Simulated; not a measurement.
# Tm2Si2, PBE: a self-consistent calculation at fixed positions

Program: an electronic-structure code (development build), plane waves with its own PAW datasets. The cell is a known structure type with other elements put in, then strained and with its atoms displaced. It was generated, and needn't be a real material.

## Input

Lengths are in Å, energies in eV and positions fractional. Keys for the starting density, mixing and convergence are left out.

```yaml
crystal:
  lattice:
    - [2.024492, 3.378099, -0.098417]
    - [-2.011703, 3.370715, -0.082354]
    - [-0.019412, -0.126125, 5.020181]
  atoms:
    - { symbol: Tm, position: [0.304807, 0.350014, 0.295469] }
    - { symbol: Tm, position: [0.674274, 0.665692, 0.716144] }
    - { symbol: Si, position: [0.039553, 0.979475, 0.972571] }
    - { symbol: Si, position: [0.014351, 0.989536, 0.515167] }
kpoints:
  mp_grid: { grid: [5, 5, 4], shift: [0.0, 0.0, 0.0] }
magnetization:
  spin_polarized: false
scf:
  occupations: { method: fermi_dirac }
  lower_state_search: "off"
hamiltonian:
  pseudopotentials: { kind: paw }
  xc: pbe
basis:
  ecutwfc: 420
```

## Result

- Free energy: -27092.4449 eV per cell, -6773.1112 eV per atom (its zero depends on the PAW datasets)
- Energy extrapolated to zero smearing: -27092.1554 eV per cell
- Valence electrons: 54
- k-points at the start of the run: 51
- Spin: not polarised

Electrons near each atom are the smooth valence density's integral over a sphere (radii in Å: Tm 1.40, Si 1.40). The spheres may overlap, only waves up to 11 Å⁻¹ are summed, and the values aren't ionic charges.

| Atom | Electrons |
|---|---|
| Tm 1 | 21.35 |
| Tm 2 | 21.49 |
| Si 3 | 3.78 |
| Si 4 | 4.25 |

Long-wave Fourier components of the smooth valence density, as its integral over the cell times exp(-iG·r), in electrons:

| h k l | d, Å | Re | Im |
|---|---|---|---|
| 0 0 1 | 5.015 | -9.75 | 1.08 |
| 1 0 0 | 3.468 | -10.4 | -1.47 |
| 0 1 0 | 3.458 | -15.5 | 1.27 |
| 1 1 0 | 3.371 | -15.5 | -0.54 |
| 1 0 -1 | 2.898 | 30.1 | 2.66 |
| 0 1 -1 | 2.874 | 29.0 | -0.61 |
| 1 1 -1 | 2.867 | -20.7 | -1.47 |
| 0 1 1 | 2.821 | -20.5 | 2.07 |
| 1 0 1 | 2.809 | -23.9 | -0.56 |
| 1 1 1 | 2.733 | 28.0 | -0.40 |
| 0 0 2 | 2.507 | -23.4 | 1.89 |
| 1 0 -2 | 2.065 | -1.93 | -0.34 |
| 1 1 -2 | 2.064 | 21.1 | 1.84 |
| 0 1 -2 | 2.050 | 2.02 | 0.07 |

This state isn't known to be the ground state.
